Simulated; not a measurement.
# Ti4Se7Li4, PBE: a self-consistent calculation at fixed positions

Program: an electronic-structure code (development build), plane waves with its own PAW datasets. The cell is a crystal's, with a point defect. It was generated, and needn't be a real material. It carries a charge of -1 e.

## Input

Lengths are in Å, energies in eV and positions fractional. Keys for the starting density, mixing and convergence are left out.

```yaml
crystal:
  lattice:
    - [3.623414, 6.250627, 0.021375]
    - [-3.622927, 6.250346, 0.06009]
    - [-0.03463, 0.04207, 6.458005]
  atoms:
    - { symbol: Ti, position: [0.011551, 0.983126, 0.988166], spin: 2.23 }
    - { symbol: Ti, position: [0.013859, 0.502622, 0.999405], spin: 2.23 }
    - { symbol: Ti, position: [0.487139, 0.02404, 0.012597], spin: 2.23 }
    - { symbol: Ti, position: [0.488212, 0.499333, 0.990947], spin: 2.23 }
    - { symbol: Se, position: [0.179129, 0.128682, 0.268508], spin: 2.23 }
    - { symbol: Se, position: [0.169361, 0.671265, 0.225409], spin: 2.23 }
    - { symbol: Se, position: [0.643095, 0.693169, 0.261552], spin: 2.23 }
    - { symbol: Se, position: [0.302631, 0.374701, 0.748722], spin: 2.23 }
    - { symbol: Se, position: [0.324246, 0.856033, 0.742148], spin: 2.23 }
    - { symbol: Se, position: [0.828597, 0.333326, 0.810993], spin: 2.23 }
    - { symbol: Se, position: [0.78653, 0.86683, 0.771395], spin: 2.23 }
    - { symbol: Li, position: [0.988214, 0.008187, 0.482256], spin: 2.23 }
    - { symbol: Li, position: [0.958919, 0.533757, 0.508245], spin: 2.23 }
    - { symbol: Li, position: [0.49486, 0.002298, 0.492349], spin: 2.23 }
    - { symbol: Li, position: [0.51076, 0.51144, 0.526992], spin: 2.23 }
kpoints:
  mp_grid: { grid: [3, 3, 3], shift: [0.0, 0.0, 0.5] }
magnetization:
  spin_polarized: true
scf:
  occupations: { method: cold, width: 0.1807 }
  lower_state_search: "off"
hamiltonian:
  pseudopotentials: { kind: paw }
  xc: pbe
total_charge: -1
basis:
  ecutwfc: 420
```

## Result

- Free energy: -49106.6549 eV per cell, -3273.7770 eV per atom (its zero depends on the PAW datasets)
- Valence electrons: 173
- Spin: collinear
- Total spin moment of the cell: about 2.6 μB

Electrons near each atom are the smooth valence density's integral over a sphere (radii in Å: Ti 1.40, Se 1.40, Li 1.40). The spheres may overlap, only waves up to 11 Å⁻¹ are summed, and the values aren't ionic charges. The spin moments are the program's own, from other spheres that don't overlap.

| Atom | Electrons | Spin moment, μB |
|---|---|---|
| Ti 1 | 11.02 | 0.44 |
| Ti 2 | 10.94 | 0.54 |
| Ti 3 | 10.88 | 0.38 |
| Ti 4 | 10.94 | 0.54 |
| Se 5 | 15.17 | -0.01 |
| Se 6 | 15.28 | -0.01 |
| Se 7 | 15.18 | 0.00 |
| Se 8 | 15.26 | -0.01 |
| Se 9 | 15.18 | -0.02 |
| Se 10 | 15.33 | 0.00 |
| Se 11 | 15.24 | -0.01 |
| Li 12 | 2.73 | 0.00 |
| Li 13 | 2.70 | 0.00 |
| Li 14 | 2.93 | 0.00 |
| Li 15 | 2.77 | 0.01 |

Long-wave Fourier components of the smooth valence density, as the integral over the cell of the density times exp(-iG·r), in electrons:

| h k l | d, Å | Re | Im |
|---|---|---|---|
| 0 0 1 | 6.457 | 37.9 | 14.4 |
| 1 0 0 | 6.269 | 3.07 | -16.5 |
| 0 1 0 | 6.268 | -0.84 | 15.4 |
| 1 1 0 | 6.250 | -5.69 | -11.8 |
| 0 1 1 | 4.534 | 10.5 | -0.52 |
| 1 1 1 | 4.521 | -9.12 | 10.2 |
| 1 0 -1 | 4.504 | 16.4 | 6.70 |
| 1 0 1 | 4.492 | -8.15 | -2.75 |
| 0 1 -1 | 4.463 | -17.6 | -4.03 |
| 1 1 -1 | 4.462 | 16.5 | -0.36 |
| 1 -1 0 | 3.623 | 8.73 | 5.28 |
| 2 1 0 | 3.612 | 13.1 | -1.92 |
| 1 2 0 | 3.612 | -12.0 | -10.2 |
| 0 0 2 | 3.229 | -37.7 | 11.2 |

This state isn't known to be the ground state.
